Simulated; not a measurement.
# B3NaBa3N6, PBE: a self-consistent calculation at fixed positions

Program: an electronic-structure code (development build), plane waves with its own PAW datasets. The cell is a crystal's, with a point defect. It was generated, and needn't be a real material.

## Input

Lengths are in Å, energies in eV and positions fractional. Keys for the starting density, mixing and convergence are left out.

```yaml
crystal:
  lattice:
    - [-4.078885, 3.977807, 4.059792]
    - [4.105361, -3.915999, 4.024461]
    - [4.028871, 3.865986, -3.997984]
  atoms:
    - { symbol: B, position: [0.000918, 0.499223, 0.50002] }
    - { symbol: B, position: [0.498156, 0.007378, 0.498184] }
    - { symbol: B, position: [0.502428, 0.506599, 0.999708] }
    - { symbol: Na, position: [0.000288, 0.998655, 0.001954] }
    - { symbol: Ba, position: [0.498553, 0.987361, 0.992559] }
    - { symbol: Ba, position: [0.996504, 0.998597, 0.499982] }
    - { symbol: Ba, position: [0.009839, 0.508865, 0.006473] }
    - { symbol: "N", position: [0.99357, 0.33058, 0.326214] }
    - { symbol: "N", position: [0.328768, 0.00208, 0.332417] }
    - { symbol: "N", position: [0.0034, 0.672058, 0.666871] }
    - { symbol: "N", position: [0.664091, 0.999715, 0.666832] }
    - { symbol: "N", position: [0.337632, 0.342447, 0.006589] }
    - { symbol: "N", position: [0.666949, 0.664227, 0.995439] }
kpoints:
  mp_grid: { grid: [3, 3, 3], shift: [0.5, 0.0, 0.5] }
magnetization:
  spin_polarized: false
scf:
  occupations: { method: fermi_dirac }
  lower_state_search: "off"
hamiltonian:
  pseudopotentials: { kind: paw }
  xc: pbe
basis:
  ecutwfc: 420
```

## Result

- Free energy: -22114.4062 eV per cell, -1701.1082 eV per atom (its zero depends on the PAW datasets)
- Energy extrapolated to zero smearing: -22114.2357 eV per cell
- Valence electrons: 78
- k-points at the start of the run: 14
- Spin: not polarised

Electrons near each atom are the smooth valence density's integral over a sphere (radii in Å: B 1.15, Na 1.40, Ba 1.40, N 1.02). The spheres may overlap, only waves up to 11 Å⁻¹ are summed, and the values aren't ionic charges.

| Atom | Electrons |
|---|---|
| B 1 | 4.20 |
| B 2 | 4.57 |
| B 3 | 4.41 |
| Na 4 | 8.26 |
| Ba 5 | 7.36 |
| Ba 6 | 7.36 |
| Ba 7 | 7.36 |
| N 8 | 4.94 |
| N 9 | 5.03 |
| N 10 | 4.94 |
| N 11 | 4.96 |
| N 12 | 4.93 |
| N 13 | 5.00 |

Long-wave Fourier components of the smooth valence density, as its integral over the cell times exp(-iG·r), in electrons:

| h k l | d, Å | Re | Im |
|---|---|---|---|
| 0 1 0 | 5.753 | 12.6 | 1.15 |
| 1 0 -1 | 5.714 | -1.03 | 0.39 |
| 1 -1 0 | 5.681 | -1.06 | 0.34 |
| 1 0 0 | 5.673 | 12.6 | -0.31 |
| 0 0 1 | 5.610 | 12.8 | -0.26 |
| 0 1 -1 | 5.585 | -0.98 | 0.50 |
| 1 -1 -1 | 4.067 | 9.52 | 0.84 |
| 1 1 -1 | 4.042 | 9.76 | 0.04 |
| 1 -1 1 | 3.921 | 9.57 | 0.48 |
| 2 -1 -1 | 3.312 | -9.55 | -0.78 |
| 1 -2 0 | 3.309 | -2.30 | 0.07 |
| 1 1 0 | 3.304 | -9.20 | 0.29 |
| 2 0 -1 | 3.304 | -2.22 | -0.71 |
| 0 1 1 | 3.298 | -10.7 | 1.03 |

This state isn't known to be the ground state.
